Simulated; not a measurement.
# PdPtF6, r2SCAN +U with spin-orbit coupling: a self-consistent calculation at fixed positions

Program: an electronic-structure code (development build), plane waves with its own PAW datasets. The cell matches entry 1538920 of the Crystallography Open Database, at 0.998 times its volume per atom.

## Input

Lengths are in Å, energies in eV and positions fractional. Keys for the starting density, mixing and convergence are left out.

```yaml
crystal:
  lattice:
    - [5.034058, 0.0, 0.0]
    - [-2.517029, 4.359626, 0.0]
    - [0.0, -2.906414, 4.768266]
  atoms:
    - { symbol: Pd, position: [0.0, 0.0, 0.0], spin: 1, spin_axis: [0.0, -0.52047, 0.85388] }
    - { symbol: Pt, position: [0.5, 0.0, 0.5] }
    - { symbol: F, position: [0.2743, 0.1651, 0.7361] }
    - { symbol: F, position: [0.571, 0.8453, 0.7361] }
    - { symbol: F, position: [0.8908, 0.4618, 0.7361] }
    - { symbol: F, position: [0.7257, 0.8349, 0.2639] }
    - { symbol: F, position: [0.429, 0.1547, 0.2639] }
    - { symbol: F, position: [0.1092, 0.5382, 0.2639] }
kpoints:
  mp_grid: { grid: [4, 5, 4], shift: [0.0, 0.5, 0.5] }
magnetization:
  noncollinear: true
  spin_orbit: true
scf:
  occupations: { method: fermi_dirac }
hamiltonian:
  pseudopotentials: { kind: paw_fr }
  xc: r2scan
  hubbard:
    projectors: all-electron-ortho-atomic
    sites: [{ species: Pd, l: d, u: 3.54, j: 0.49 }]
basis:
  ecutwfc: 500
```

## Result

- Free energy: -24343.0143 eV per cell, -3042.8768 eV per atom (its zero depends on the PAW datasets)
- Energy extrapolated to zero smearing: -24343.0143 eV per cell
- Valence electrons: 78
- k-points at the start of the run: 40
- Spin: spinor wavefunctions
- Total spin moment of the cell: about (0.0, -1.0, 1.7) μB

Electrons near each atom are the smooth valence density's integral over a sphere (radii in Å: Pd 1.40, Pt 1.40, F 0.96). The spheres may overlap, only waves up to 11 Å⁻¹ are summed, and the values aren't ionic charges. The spin moments are the program's own, under a smooth weight round each atom that overlaps its neighbours', so an atom can show some of a neighbour's spin and they needn't add up to the total.

| Atom | Electrons | Spin moment (x, y, z), μB |
|---|---|---|
| Pd 1 | 16.77 | 0.00, -0.76, 1.25 |
| Pt 2 | 17.73 | -0.01, -0.03, 0.05 |
| F 3 | 6.75 | 0.00, -0.05, 0.08 |
| F 4 | 6.75 | 0.00, -0.05, 0.08 |
| F 5 | 6.75 | 0.00, -0.05, 0.08 |
| F 6 | 6.75 | 0.00, -0.05, 0.08 |
| F 7 | 6.75 | 0.00, -0.05, 0.08 |
| F 8 | 6.75 | 0.00, -0.05, 0.08 |

Eigenvalues of the Hubbard occupation matrices (spin and orbital together):

- Pd 1 4d: 0.18 0.18 0.98 0.98 0.99 0.99 0.99 0.99 0.99 0.99

Long-wave Fourier components of the smooth valence density, as its integral over the cell times exp(-iG·r), in electrons:

| h k l | d, Å | Re | Im |
|---|---|---|---|
| 0 0 1 | 4.768 | -2.83 | 0.00 |
| 0 1 -1 | 4.170 | -2.84 | 0.00 |
| 1 0 0 | 4.170 | -2.84 | 0.00 |
| 1 -1 0 | 4.170 | -2.84 | 0.00 |
| 0 1 0 | 3.723 | 26.6 | 0.00 |
| 1 0 -1 | 3.723 | 26.6 | 0.00 |
| 1 -1 1 | 3.723 | 26.6 | 0.00 |
| 1 0 1 | 2.765 | 19.9 | 0.00 |
| 1 -1 -1 | 2.765 | 19.9 | 0.00 |
| 0 1 -2 | 2.765 | 19.9 | 0.00 |
| 1 1 -1 | 2.517 | 4.51 | 0.00 |
| 1 -2 1 | 2.517 | 4.51 | 0.00 |
| 2 -1 0 | 2.517 | 4.51 | 0.00 |
| 0 1 1 | 2.392 | 3.52 | 0.00 |

This state isn't known to be the ground state.
